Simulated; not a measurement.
# K2Cl6Mn, PBE: a self-consistent calculation at fixed positions

Program: an electronic-structure code (development build), plane waves with its own PAW datasets. The cell is a known structure type with other elements put in, then strained and with its atoms displaced. It was generated, and needn't be a real material.

## Input

Lengths are in Å, energies in eV and positions fractional. Keys for the starting density, mixing and convergence are left out.

```yaml
crystal:
  lattice:
    - [-0.003783, 4.746084, 4.757442]
    - [4.758411, -0.002506, 4.756166]
    - [4.759385, 4.745782, -0.00348]
  atoms:
    - { symbol: K, position: [0.274075, 0.248599, 0.245563] }
    - { symbol: K, position: [0.741858, 0.73468, 0.750654] }
    - { symbol: Cl, position: [0.728607, 0.298169, 0.241597] }
    - { symbol: Cl, position: [0.221771, 0.783545, 0.237076] }
    - { symbol: Cl, position: [0.239281, 0.765623, 0.795559] }
    - { symbol: Cl, position: [0.759365, 0.198056, 0.76701] }
    - { symbol: Cl, position: [0.232439, 0.288045, 0.727115] }
    - { symbol: Cl, position: [0.773614, 0.770964, 0.223063] }
    - { symbol: Mn, position: [0.005422, 0.973667, 0.008717] }
kpoints:
  mp_grid: { grid: [4, 4, 4], shift: [0.0, 0.5, 0.0] }
magnetization:
  spin_polarized: false
scf:
  occupations: { method: fermi_dirac }
  lower_state_search: "off"
hamiltonian:
  pseudopotentials: { kind: paw }
  xc: pbe
basis:
  ecutwfc: 420
```

## Result

- Free energy: -13461.3975 eV per cell, -1495.7108 eV per atom (its zero depends on the PAW datasets)
- Energy extrapolated to zero smearing: -13461.2071 eV per cell
- Valence electrons: 75
- k-points at the start of the run: 32
- Spin: not polarised

Electrons near each atom are the smooth valence density's integral over a sphere (radii in Å: K 1.40, Cl 1.28, Mn 1.40). The spheres may overlap, only waves up to 11 Å⁻¹ are summed, and the values aren't ionic charges.

| Atom | Electrons |
|---|---|
| K 1 | 7.81 |
| K 2 | 7.82 |
| Cl 3 | 6.15 |
| Cl 4 | 6.28 |
| Cl 5 | 6.36 |
| Cl 6 | 6.21 |
| Cl 7 | 6.16 |
| Cl 8 | 6.31 |
| Mn 9 | 15.23 |

Long-wave Fourier components of the smooth valence density, as the integral over the cell of the density times exp(-iG·r), in electrons:

| h k l | d, Å | Re | Im |
|---|---|---|---|
| 1 0 0 | 5.493 | 14.1 | -0.27 |
| 0 0 1 | 5.493 | 16.4 | -0.88 |
| 0 1 0 | 5.491 | 13.5 | 2.36 |
| 1 1 1 | 5.487 | 16.1 | 0.50 |
| 0 1 1 | 4.761 | 9.96 | 4.05 |
| 1 1 0 | 4.758 | 9.65 | 3.98 |
| 1 0 1 | 4.747 | 9.50 | 0.24 |
| 1 0 -1 | 3.367 | 14.2 | -0.22 |
| 1 2 1 | 3.364 | 13.7 | 9.86 |
| 1 -1 0 | 3.363 | 14.3 | -4.45 |
| 0 1 -1 | 3.362 | 14.2 | 4.42 |
| 1 1 2 | 3.361 | 14.5 | 3.22 |
| 2 1 1 | 3.360 | 13.7 | -1.61 |
| 1 -1 -1 | 2.871 | 13.6 | -1.64 |

This state isn't known to be the ground state. Spin polarisation was switched off, and a magnetic state may lie much lower.
